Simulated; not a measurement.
# SO2La2, r2SCAN: a self-consistent calculation at fixed positions

Program: an electronic-structure code (development build), plane waves with its own PAW datasets. The cell is a known structure type with other elements put in, at an estimated volume. It was generated, and needn't be a real material.

## Input

Lengths are in Å, energies in eV and positions fractional. Keys for the starting density, mixing and convergence are left out.

```yaml
crystal:
  lattice:
    - [0.0, 4.009653, 0.0]
    - [4.009653, 0.0, 0.0]
    - [2.004826, 2.004826, -6.367832]
  atoms:
    - { symbol: S, position: [0.0, 0.0, 0.0] }
    - { symbol: O, position: [0.25, 0.75, 0.5] }
    - { symbol: O, position: [0.75, 0.25, 0.5] }
    - { symbol: La, position: [0.34175, 0.34175, 0.3165] }
    - { symbol: La, position: [0.65825, 0.65825, 0.6835] }
kpoints:
  mp_grid: { grid: [5, 5, 3], shift: [0.0, 0.0, 0.5] }
magnetization:
  spin_polarized: false
scf:
  occupations: { method: fermi_dirac, width: 0.1059 }
  lower_state_search: "off"
hamiltonian:
  pseudopotentials: { kind: paw }
  xc: r2scan
basis:
  ecutwfc: 500
```

## Result

- Free energy: -14583.8135 eV per cell, -2916.7627 eV per atom (its zero depends on the PAW datasets)
- Energy extrapolated to zero smearing: -14583.8135 eV per cell
- Valence electrons: 40
- k-points at the start of the run: 24
- Spin: not polarised

Electrons near each atom are the smooth valence density's integral over a sphere (radii in Å: S 1.32, O 0.95, La 1.40). The spheres may overlap, only waves up to 11 Å⁻¹ are summed, and the values aren't ionic charges.

| Atom | Electrons |
|---|---|
| S 1 | 5.23 |
| O 2 | 5.80 |
| O 3 | 5.80 |
| La 4 | 8.28 |
| La 5 | 8.28 |

Long-wave Fourier components of the smooth valence density, as the integral over the cell of the density times exp(-iG·r), in electrons:

| h k l | d, Å | Re | Im |
|---|---|---|---|
| 0 0 1 | 6.368 | -13.1 | 0.00 |
| 0 1 1 | 3.825 | -2.30 | 0.00 |
| 1 0 1 | 3.825 | -2.30 | 0.00 |
| 0 1 0 | 3.825 | -2.30 | 0.00 |
| 1 0 0 | 3.825 | -2.30 | 0.00 |
| 0 0 2 | 3.184 | 6.53 | 0.00 |
| 0 1 2 | 2.915 | 10.2 | 0.00 |
| 0 1 -1 | 2.915 | 10.2 | 0.00 |
| 1 0 2 | 2.915 | 10.2 | 0.00 |
| 1 0 -1 | 2.915 | 10.2 | 0.00 |
| 1 1 1 | 2.835 | 0.79 | 0.00 |
| 1 -1 0 | 2.835 | 0.79 | 0.00 |
| 1 1 0 | 2.590 | 7.63 | 0.00 |
| 1 1 2 | 2.590 | 7.63 | 0.00 |

This state isn't known to be the ground state.
